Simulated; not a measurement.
# LaZn, r2SCAN: a self-consistent calculation at fixed positions

Program: an electronic-structure code (development build), plane waves with its own PAW datasets. The cell is a slab in vacuum. It was generated, and needn't be a real material.

## Input

Lengths are in Å, energies in eV and positions fractional. Keys for the starting density, mixing and convergence are left out.

```yaml
crystal:
  lattice:
    - [5.304493, 0.0, 0.0]
    - [-2.66107, 4.579852, 0.0]
    - [0.0, 0.0, 12.313675]
  atoms:
    - { symbol: La, position: [0.909367, 0.079105, 0.043123] }
    - { symbol: Zn, position: [0.235031, 0.763107, 0.140151] }
kpoints:
  mp_grid: { grid: [4, 4, 1], shift: [0.5, 0.0, 0.0] }
magnetization:
  spin_polarized: false
scf:
  occupations: { method: gaussian, width: 0.0339 }
  lower_state_search: "off"
hamiltonian:
  pseudopotentials: { kind: paw }
  xc: r2scan
basis:
  ecutwfc: 500
```

## Result

- Free energy: -9587.3214 eV per cell, -4793.6607 eV per atom (its zero depends on the PAW datasets)
- Energy extrapolated to zero smearing: -9587.3213 eV per cell
- Valence electrons: 23
- k-points at the start of the run: 8
- Spin: not polarised

Electrons near each atom are the smooth valence density's integral over a sphere (radii in Å: La 1.40, Zn 1.40). The spheres may overlap, only waves up to 11 Å⁻¹ are summed, and the values aren't ionic charges.

| Atom | Electrons |
|---|---|
| La 1 | 8.05 |
| Zn 2 | 10.97 |

Long-wave Fourier components of the smooth valence density, as its integral over the cell times exp(-iG·r), in electrons:

| h k l | d, Å | Re | Im |
|---|---|---|---|
| 0 0 1 | 12.314 | 17.2 | -11.9 |
| 0 0 2 | 6.157 | 5.00 | -15.1 |
| 1 -1 0 | 4.594 | -6.87 | 3.72 |
| 1 0 0 | 4.587 | 6.26 | -6.58 |
| 0 1 0 | 4.580 | 6.36 | 7.03 |
| 1 -1 1 | 4.304 | -3.34 | 10.6 |
| 1 -1 -1 | 4.304 | -3.47 | -2.70 |
| 1 0 1 | 4.298 | -1.11 | -5.16 |
| 1 0 -1 | 4.298 | 12.1 | -1.08 |
| 0 1 1 | 4.293 | 12.4 | 1.46 |
| 0 1 -1 | 4.293 | -1.15 | 5.58 |
| 0 0 3 | 4.105 | -4.29 | -9.30 |
| 1 -1 2 | 3.682 | 4.60 | 11.9 |
| 1 -1 -2 | 3.682 | 3.09 | -3.39 |

This state isn't known to be the ground state.
